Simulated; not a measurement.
# La, r2SCAN: a self-consistent calculation at fixed positions

Program: an electronic-structure code (development build), plane waves with its own PAW datasets. The cell is a known structure type with other elements put in, then strained and with its atoms displaced. It was generated, and needn't be a real material.

## Input

Lengths are in Å, energies in eV and positions fractional. Keys for the starting density, mixing and convergence are left out.

```yaml
crystal:
  lattice:
    - [-2.397881, 2.320605, 2.321335]
    - [2.316584, -2.244568, 2.164001]
    - [2.329456, 2.176143, -2.245299]
  atoms:
    - { symbol: La, position: [0.961874, 0.953307, 0.034042] }
kpoints:
  mp_grid: { grid: [6, 6, 6], shift: [0.0, 0.0, 0.0] }
magnetization:
  spin_polarized: false
scf:
  occupations: { method: tetrahedron }
  lower_state_search: "off"
hamiltonian:
  pseudopotentials: { kind: paw }
  xc: r2scan
basis:
  ecutwfc: 500
```

## Result

- Free energy: -6264.4451 eV per cell, -6264.4451 eV per atom (its zero depends on the PAW datasets)
- Valence electrons: 11
- k-points at the start of the run: 112
- Spin: not polarised

Electrons near each atom are the smooth valence density's integral over a sphere (radii in Å: La 1.40). The spheres may overlap, only waves up to 11 Å⁻¹ are summed, and the values aren't ionic charges.

| Atom | Electrons |
|---|---|
| La 1 | 8.11 |

Long-wave Fourier components of the smooth valence density, as its integral over the cell times exp(-iG·r), in electrons:

| h k l | d, Å | Re | Im |
|---|---|---|---|
| 1 0 -1 | 3.282 | 4.02 | 1.96 |
| 1 -1 0 | 3.277 | 4.45 | -0.24 |
| 1 0 0 | 3.227 | 4.23 | 1.03 |
| 0 0 1 | 3.183 | 4.18 | -0.91 |
| 0 1 0 | 3.170 | 4.07 | 1.23 |
| 0 1 -1 | 3.122 | 3.63 | 2.02 |
| 1 -1 -1 | 2.321 | 2.38 | 0.38 |
| 1 -1 1 | 2.247 | 2.15 | -0.59 |
| 1 1 -1 | 2.241 | 1.63 | 1.51 |
| 2 -1 -1 | 1.927 | 1.13 | 0.48 |
| 2 -1 0 | 1.894 | 1.11 | 0.21 |
| 2 0 -1 | 1.893 | 0.87 | 0.72 |
| 1 0 -2 | 1.866 | 0.81 | 0.64 |
| 1 -2 0 | 1.859 | 0.95 | -0.34 |

This state isn't known to be the ground state.
